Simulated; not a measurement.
# LiBr, r2SCAN: a self-consistent calculation at fixed positions

Program: an electronic-structure code (development build), plane waves with its own PAW datasets. The cell matches entry 1011363 of the Crystallography Open Database, at 0.961 times its volume per atom.

## Input

Lengths are in Å, energies in eV and positions fractional. Keys for the starting density, mixing and convergence are left out.

```yaml
crystal:
  lattice:
    - [0.0, 2.70874071, 2.70874071]
    - [2.70874071, 0.0, 2.70874071]
    - [2.70874071, 2.70874071, 0.0]
  atoms:
    - { symbol: Li, position: [0.0, 0.0, 0.0] }
    - { symbol: Br, position: [0.5, 0.5, 0.5] }
kpoints:
  mp_grid: { grid: [6, 6, 6], shift: [0.0, 0.0, 0.0] }
magnetization:
  spin_polarized: false
scf:
  occupations: { method: fermi_dirac }
  lower_state_search: "off"
hamiltonian:
  pseudopotentials: { kind: paw }
  xc: r2scan
basis:
  ecutwfc: 500
```

## Result

- Free energy: -3001.4591 eV per cell, -1500.7296 eV per atom (its zero depends on the PAW datasets)
- Energy extrapolated to zero smearing: -3001.4591 eV per cell
- Valence electrons: 10
- k-points at the start of the run: 16
- Spin: not polarised

Electrons near each atom are the smooth valence density's integral over a sphere (radii in Å: Li 1.40, Br 1.40). The spheres may overlap, only waves up to 11 Å⁻¹ are summed, and the values aren't ionic charges.

| Atom | Electrons |
|---|---|
| Li 1 | 2.57 |
| Br 2 | 6.19 |

Long-wave Fourier components of the smooth valence density, as its integral over the cell times exp(-iG·r), in electrons:

| h k l | d, Å | Re | Im |
|---|---|---|---|
| 0 0 1 | 3.128 | -1.29 | 0.00 |
| 0 1 0 | 3.128 | -1.29 | 0.00 |
| 1 0 0 | 3.128 | -1.29 | 0.00 |
| 1 1 1 | 3.128 | -1.29 | 0.00 |
| 0 1 1 | 2.709 | 4.05 | 0.00 |
| 1 0 1 | 2.709 | 4.05 | 0.00 |
| 1 1 0 | 2.709 | 4.05 | 0.00 |
| 0 1 -1 | 1.915 | 2.02 | 0.00 |
| 1 0 -1 | 1.915 | 2.02 | 0.00 |
| 1 1 2 | 1.915 | 2.02 | 0.00 |
| 1 -1 0 | 1.915 | 2.02 | 0.00 |
| 1 2 1 | 1.915 | 2.02 | 0.00 |
| 2 1 1 | 1.915 | 2.02 | 0.00 |
| 0 1 2 | 1.633 | 1.29 | 0.00 |

This state isn't known to be the ground state.
